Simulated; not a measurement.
# S4Fe2K2, r2SCAN +U: a self-consistent calculation at fixed positions

Program: an electronic-structure code (development build), plane waves with its own PAW datasets. The cell matches entry 1527168 of the Crystallography Open Database, at 1.043 times its volume per atom.

## Input

Lengths are in Å, energies in eV and positions fractional. Keys for the starting density, mixing and convergence are left out.

```yaml
crystal:
  lattice:
    - [3.57450293, 5.71920469, 0.0]
    - [3.57450293, -5.71920469, 0.0]
    - [2.09551051, 0.0, -5.05901174]
  atoms:
    - { symbol: S, position: [0.306, 0.084, 0.9] }
    - { symbol: S, position: [0.916, 0.694, 0.6] }
    - { symbol: S, position: [0.694, 0.916, 0.1] }
    - { symbol: S, position: [0.084, 0.306, 0.4] }
    - { symbol: Fe, position: [0.992, 0.008, 0.75] }
    - { symbol: Fe, position: [0.008, 0.992, 0.25] }
    - { symbol: K, position: [0.355, 0.645, 0.75] }
    - { symbol: K, position: [0.645, 0.355, 0.25] }
kpoints:
  mp_grid: { grid: [3, 3, 4], shift: [0.5, 0.5, 0.5] }
magnetization:
  spin_polarized: true
scf:
  occupations: { method: gaussian, width: 0.1846 }
hamiltonian:
  pseudopotentials: { kind: paw }
  xc: r2scan
  hubbard:
    projectors: all-electron-ortho-atomic
    sites: [{ species: Fe, l: d, u_eff: 5.73 }]
basis:
  ecutwfc: 500
```

## Result

- Free energy: -15682.7395 eV per cell, -1960.3424 eV per atom (its zero depends on the PAW datasets)
- Energy extrapolated to zero smearing: -15682.7395 eV per cell
- Valence electrons: 74
- k-points at the start of the run: 18 (the crystal's symmetry wasn't imposed)
- Spin: collinear
- Total spin moment of the cell: about 0.0 μB

Electrons near each atom are the smooth valence density's integral over a sphere (radii in Å: S 1.32, Fe 1.40, K 1.40). The spheres may overlap, only waves up to 11 Å⁻¹ are summed, and the values aren't ionic charges. The spin moments are the program's own, from other spheres that don't overlap.

| Atom | Electrons | Spin moment, μB |
|---|---|---|
| S 1 | 5.43 | -0.01 |
| S 2 | 5.43 | -0.01 |
| S 3 | 5.43 | 0.01 |
| S 4 | 5.43 | 0.01 |
| Fe 5 | 15.59 | 3.73 |
| Fe 6 | 15.59 | -3.73 |
| K 7 | 7.80 | 0.00 |
| K 8 | 7.80 | 0.00 |

Long-wave Fourier components of the smooth valence density, as its integral over the cell times exp(-iG·r), in electrons:

| h k l | d, Å | Re | Im |
|---|---|---|---|
| 0 1 0 | 5.720 | 24.4 | 0.00 |
| 1 0 0 | 5.720 | 24.4 | 0.00 |
| 1 -1 0 | 5.719 | 28.0 | 0.00 |
| 0 1 1 | 4.626 | -2.87 | 0.00 |
| 1 0 1 | 4.626 | 2.87 | 0.00 |
| 1 -1 1 | 3.789 | -5.60 | 0.00 |
| 1 -1 -1 | 3.789 | 5.60 | 0.00 |
| 1 1 0 | 3.302 | 25.1 | 0.00 |
| 1 -2 0 | 3.302 | 31.1 | 0.00 |
| 2 -1 0 | 3.302 | 31.1 | 0.00 |
| 0 1 -1 | 3.287 | 15.1 | 0.00 |
| 1 0 -1 | 3.287 | -15.1 | 0.00 |
| 1 -2 -1 | 3.045 | 4.68 | 0.00 |
| 2 -1 1 | 3.045 | -4.68 | 0.00 |

This state isn't known to be the ground state.
